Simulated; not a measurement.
# Sc2O4Cu2, r2SCAN: a self-consistent calculation at fixed positions

Program: an electronic-structure code (development build), plane waves with its own PAW datasets. The cell is strained, with displaced atoms. It was generated, and needn't be a real material.

## Input

Lengths are in Å, energies in eV and positions fractional. Keys for the starting density, mixing and convergence are left out.

```yaml
crystal:
  lattice:
    - [4.743466, 2.821809, -0.06488]
    - [-1.597293, 2.849759, 0.014348]
    - [1.510979, 0.929432, 5.722991]
  atoms:
    - { symbol: Sc, position: [0.000994, 0.516275, 0.497125] }
    - { symbol: Sc, position: [0.480179, 0.998138, 0.50973] }
    - { symbol: O, position: [0.403296, 0.478795, 0.339239] }
    - { symbol: O, position: [0.886222, 0.033195, 0.301424] }
    - { symbol: O, position: [0.133747, 0.005423, 0.696334] }
    - { symbol: O, position: [0.614945, 0.564971, 0.66731] }
    - { symbol: Cu, position: [0.981017, 0.977432, 0.970253] }
    - { symbol: Cu, position: [0.484042, 0.512253, 0.988878] }
kpoints:
  mp_grid: { grid: [4, 6, 3], shift: [0.5, 0.5, 0.0] }
magnetization:
  spin_polarized: false
scf:
  occupations: { method: fermi_dirac, width: 0.1098 }
  lower_state_search: "off"
hamiltonian:
  pseudopotentials: { kind: paw }
  xc: r2scan
basis:
  ecutwfc: 500
```

## Result

- Free energy: -19826.6242 eV per cell, -2478.3280 eV per atom (its zero depends on the PAW datasets)
- Energy extrapolated to zero smearing: -19826.6242 eV per cell
- Valence electrons: 84
- k-points at the start of the run: 36
- Spin: not polarised

Electrons near each atom are the smooth valence density's integral over a sphere (radii in Å: Sc 1.40, O 0.95, Cu 1.40). The spheres may overlap, only waves up to 11 Å⁻¹ are summed, and the values aren't ionic charges.

| Atom | Electrons |
|---|---|
| Sc 1 | 9.71 |
| Sc 2 | 10.43 |
| O 3 | 5.79 |
| O 4 | 5.71 |
| O 5 | 5.95 |
| O 6 | 5.81 |
| Cu 7 | 19.54 |
| Cu 8 | 18.62 |

Long-wave Fourier components of the smooth valence density, as its integral over the cell times exp(-iG·r), in electrons:

| h k l | d, Å | Re | Im |
|---|---|---|---|
| 0 0 1 | 5.743 | 7.06 | 4.89 |
| 1 0 0 | 5.290 | -0.86 | -0.78 |
| 1 0 1 | 4.597 | 2.85 | 2.45 |
| 1 0 -1 | 3.434 | 0.31 | 0.26 |
| 0 1 0 | 3.266 | 0.25 | 4.17 |
| 1 0 2 | 2.892 | -2.13 | 3.16 |
| 0 0 2 | 2.872 | 28.5 | 6.82 |
| 0 1 1 | 2.850 | -2.11 | 4.53 |
| 0 1 -1 | 2.828 | 4.30 | -0.20 |
| 1 1 0 | 2.807 | 27.5 | 1.53 |
| 1 -1 0 | 2.752 | 29.5 | 1.87 |
| 2 0 1 | 2.714 | 28.4 | 6.53 |
| 1 1 1 | 2.696 | 43.6 | 5.95 |
| 2 0 0 | 2.645 | 39.7 | 7.00 |

This state isn't known to be the ground state.
